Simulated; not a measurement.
# HgC4F6I, r2SCAN with spin-orbit coupling: a self-consistent calculation at fixed positions

Program: an electronic-structure code (development build), plane waves with its own PAW datasets. The cell is a crystal's, with a point defect. It was generated, and needn't be a real material.

## Input

Lengths are in Å, energies in eV and positions fractional. Keys for the starting density, mixing and convergence are left out.

```yaml
crystal:
  lattice:
    - [5.486984, -0.041246, 0.023857]
    - [-1.918282, 6.223594, -0.124595]
    - [-2.295839, -2.749431, 6.401848]
  atoms:
    - { symbol: Hg, position: [0.005002, 0.017788, 0.996704] }
    - { symbol: C, position: [0.196236, 0.153175, 0.81848] }
    - { symbol: C, position: [0.786498, 0.892875, 0.190575] }
    - { symbol: F, position: [0.372702, 0.00127, 0.726336] }
    - { symbol: F, position: [0.612935, 0.005807, 0.273153] }
    - { symbol: C, position: [0.212911, 0.34201, 0.724585] }
    - { symbol: C, position: [0.817806, 0.671217, 0.260785] }
    - { symbol: F, position: [0.333271, 0.394872, 0.613838] }
    - { symbol: F, position: [0.680343, 0.552008, 0.36819] }
    - { symbol: F, position: [0.01365, 0.475886, 0.790717] }
    - { symbol: F, position: [0.937419, 0.538366, 0.210231] }
    - { symbol: I, position: [0.590632, 0.913835, 0.55426] }
kpoints:
  mp_grid: { grid: [4, 3, 3], shift: [0.5, 0.0, 0.5] }
magnetization:
  noncollinear: true
  spin_orbit: true
scf:
  occupations: { method: methfessel_paxton, width: 0.1505 }
hamiltonian:
  pseudopotentials: { kind: paw_fr }
  xc: r2scan
basis:
  ecutwfc: 500
```

## Result

- Free energy: -27164.9817 eV per cell, -2263.7485 eV per atom (its zero depends on the PAW datasets)
- Energy extrapolated to zero smearing: -27164.9797 eV per cell
- Valence electrons: 95
- k-points at the start of the run: 18
- Spin: spinor wavefunctions, with every site's spin moment under 0.01 μB

Electrons near each atom are the smooth valence density's integral over a sphere (radii in Å: Hg 1.40, C 1.06, F 0.96, I 1.40). The spheres may overlap, only waves up to 11 Å⁻¹ are summed, and the values aren't ionic charges.

| Atom | Electrons |
|---|---|
| Hg 1 | 18.54 |
| C 2 | 3.63 |
| C 3 | 3.61 |
| F 4 | 6.70 |
| F 5 | 6.71 |
| C 6 | 4.61 |
| C 7 | 4.67 |
| F 8 | 6.91 |
| F 9 | 6.75 |
| F 10 | 6.60 |
| F 11 | 6.91 |
| I 12 | 15.12 |

Long-wave Fourier components of the smooth valence density, as its integral over the cell times exp(-iG·r), in electrons:

| h k l | d, Å | Re | Im |
|---|---|---|---|
| 0 0 1 | 6.359 | -2.38 | 4.79 |
| 0 1 0 | 5.655 | 19.6 | 3.33 |
| 0 1 -1 | 5.503 | -3.38 | -11.8 |
| 1 0 -1 | 4.939 | 8.34 | -3.67 |
| 1 -1 0 | 4.756 | 9.18 | 9.18 |
| 1 0 0 | 4.728 | 5.67 | 8.35 |
| 1 -1 -1 | 3.971 | 20.3 | -7.21 |
| 1 -1 1 | 3.665 | 5.93 | -8.49 |
| 0 1 1 | 3.558 | 20.2 | -1.89 |
| 1 1 -1 | 3.512 | 19.8 | 1.66 |
| 0 1 -2 | 3.446 | 18.3 | 8.85 |
| 1 0 -2 | 3.396 | 6.42 | -5.47 |
| 1 0 1 | 3.195 | 52.2 | -7.23 |
| 0 0 2 | 3.179 | -6.03 | -6.17 |

A later search on this cell and these settings reached a state 8.7 meV per atom lower, so the state above isn't the ground state.
